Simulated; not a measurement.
# Mo2P2O9, r2SCAN: a self-consistent calculation at fixed positions

Program: an electronic-structure code (development build), plane waves with its own PAW datasets. The cell is a crystal's, with a point defect. It was generated, and needn't be a real material.

## Input

Lengths are in Å, energies in eV and positions fractional. Keys for the starting density, mixing and convergence are left out.

```yaml
crystal:
  lattice:
    - [3.593307, 3.645273, -0.107898]
    - [3.778202, -3.835078, -0.08141]
    - [3.60871, -0.065144, -6.480742]
  atoms:
    - { symbol: Mo, position: [0.738165, 0.255426, 0.494197], spin: 2.0 }
    - { symbol: Mo, position: [0.27399, 0.750978, 0.978364], spin: 2.0 }
    - { symbol: P, position: [0.868368, 0.629561, 0.779263] }
    - { symbol: P, position: [0.613458, 0.833716, 0.290721] }
    - { symbol: O, position: [0.072969, 0.412707, 0.278139] }
    - { symbol: O, position: [0.409732, 0.089502, 0.74324] }
    - { symbol: O, position: [0.916017, 0.907967, 0.576876] }
    - { symbol: O, position: [0.91353, 0.884445, 0.088176] }
    - { symbol: O, position: [0.072332, 0.530352, 0.88463] }
    - { symbol: O, position: [0.557339, 0.074163, 0.364541] }
    - { symbol: O, position: [0.76904, 0.380262, 0.723693] }
    - { symbol: O, position: [0.354436, 0.789102, 0.207941] }
    - { symbol: O, position: [0.568592, 0.558087, 0.936522] }
kpoints:
  mp_grid: { grid: [4, 4, 3], shift: [0.5, 0.5, 0.5] }
magnetization:
  spin_polarized: true
scf:
  occupations: { method: fermi_dirac, width: 0.0312 }
hamiltonian:
  pseudopotentials: { kind: paw }
  xc: r2scan
total_charge: -2
basis:
  ecutwfc: 500
```

## Result

- Free energy: -16555.3181 eV per cell, -1273.4860 eV per atom (its zero depends on the PAW datasets)
- Energy extrapolated to zero smearing: -16555.3172 eV per cell
- Valence electrons: 94
- k-points at the start of the run: 24
- Spin: collinear
- Total spin moment of the cell: about 4.0 μB

Electrons near each atom are the smooth valence density's integral over a sphere (radii in Å: Mo 1.40, P 1.39, O 0.95). The spheres may overlap, only waves up to 11 Å⁻¹ are summed, and the values aren't ionic charges. The spin moments are the program's own, from other spheres that don't overlap.

| Atom | Electrons | Spin moment, μB |
|---|---|---|
| Mo 1 | 13.35 | 0.80 |
| Mo 2 | 13.58 | 1.01 |
| P 3 | 9.17 | 0.02 |
| P 4 | 7.03 | 0.01 |
| O 5 | 5.79 | -0.01 |
| O 6 | 5.83 | -0.03 |
| O 7 | 5.85 | 0.02 |
| O 8 | 5.88 | 0.03 |
| O 9 | 5.99 | 0.03 |
| O 10 | 5.93 | 0.03 |
| O 11 | 5.86 | 0.05 |
| O 12 | 5.86 | 0.02 |
| O 13 | 6.13 | 0.06 |

Long-wave Fourier components of the smooth valence density, as its integral over the cell times exp(-iG·r), in electrons:

| h k l | d, Å | Re | Im |
|---|---|---|---|
| 0 0 1 | 6.386 | 4.44 | 2.67 |
| 0 1 1 | 4.967 | -6.25 | 19.5 |
| 0 1 0 | 4.955 | -0.54 | 7.92 |
| 1 0 1 | 4.778 | -4.22 | -20.1 |
| 1 0 0 | 4.725 | -0.88 | 7.33 |
| 1 -1 0 | 3.736 | -25.5 | -1.96 |
| 1 1 1 | 3.683 | 5.08 | -2.98 |
| 0 1 2 | 3.345 | 5.78 | -5.80 |
| 0 1 -1 | 3.333 | -13.9 | 29.4 |
| 1 0 2 | 3.299 | 6.21 | -3.15 |
| 1 0 -1 | 3.248 | 5.03 | -20.1 |
| 1 -1 1 | 3.238 | 18.4 | 4.20 |
| 1 -1 -1 | 3.212 | -11.0 | 0.15 |
| 1 1 2 | 3.210 | 28.2 | -1.04 |

This state isn't known to be the ground state.
